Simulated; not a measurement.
# ReBr6Ca2, B3LYP: a self-consistent calculation at fixed positions

Program: an electronic-structure code (development build), plane waves with its own PAW datasets. The cell is a known structure type with other elements put in, at an estimated volume. It was generated, and needn't be a real material.

## Input

Lengths are in Å, energies in eV and positions fractional. Keys for the starting density, mixing and convergence are left out.

```yaml
crystal:
  lattice:
    - [0.0, 5.142452, 5.142452]
    - [5.142452, 0.0, 5.142452]
    - [5.142452, 5.142452, 0.0]
  atoms:
    - { symbol: Re, position: [0.0, 0.0, 0.0] }
    - { symbol: Br, position: [0.761, 0.239, 0.239] }
    - { symbol: Br, position: [0.239, 0.761, 0.239] }
    - { symbol: Br, position: [0.239, 0.761, 0.761] }
    - { symbol: Br, position: [0.761, 0.239, 0.761] }
    - { symbol: Br, position: [0.239, 0.239, 0.761] }
    - { symbol: Br, position: [0.761, 0.761, 0.239] }
    - { symbol: Ca, position: [0.25, 0.25, 0.25] }
    - { symbol: Ca, position: [0.75, 0.75, 0.75] }
kpoints:
  mp_grid: { grid: [2, 2, 2], shift: [0, 0, 0] }
magnetization:
  spin_polarized: false
scf:
  occupations: { method: cold, width: 0.024 }
hamiltonian:
  pseudopotentials: { kind: paw }
  xc: b3lyp
basis:
  ecutwfc: 420
```

## Result

The hybrid ran on the mesh above. Its free energy and density were then corrected to a 3×3×3 mesh, by adding the change that a BLYP run showed between the two meshes.

- Free energy: -31298.3484 eV per cell, -3477.5943 eV per atom (its zero depends on the PAW datasets)
- Valence electrons: 77
- k-points at the start of the run: 3
- Spin: not polarised

Electrons near each atom are the smooth valence density's integral over a sphere (radii in Å: Re 1.40, Br 1.40, Ca 1.40). The spheres may overlap, only waves up to 11 Å⁻¹ are summed, and the values aren't ionic charges.

| Atom | Electrons |
|---|---|
| Re 1 | 13.92 |
| Br 2 | 6.19 |
| Br 3 | 6.19 |
| Br 4 | 6.19 |
| Br 5 | 6.19 |
| Br 6 | 6.19 |
| Br 7 | 6.19 |
| Ca 8 | 8.11 |
| Ca 9 | 8.11 |

Long-wave Fourier components of the smooth valence density, as its integral over the cell times exp(-iG·r), in electrons:

| h k l | d, Å | Re | Im |
|---|---|---|---|
| 0 0 1 | 5.938 | 15.0 | 0.00 |
| 0 1 0 | 5.938 | 15.0 | 0.00 |
| 1 0 0 | 5.938 | 15.0 | 0.00 |
| 1 1 1 | 5.938 | 15.0 | 0.00 |
| 0 1 1 | 5.143 | 7.67 | 0.00 |
| 1 0 1 | 5.143 | 7.67 | 0.00 |
| 1 1 0 | 5.143 | 7.67 | 0.00 |
| 0 1 -1 | 3.636 | 14.7 | 0.00 |
| 1 0 -1 | 3.636 | 14.7 | 0.00 |
| 1 1 2 | 3.636 | 14.7 | 0.00 |
| 1 2 1 | 3.636 | 14.7 | 0.00 |
| 1 -1 0 | 3.636 | 14.7 | 0.00 |
| 2 1 1 | 3.636 | 14.7 | 0.00 |
| 0 1 2 | 3.101 | 8.19 | 0.00 |

This state isn't known to be the ground state.
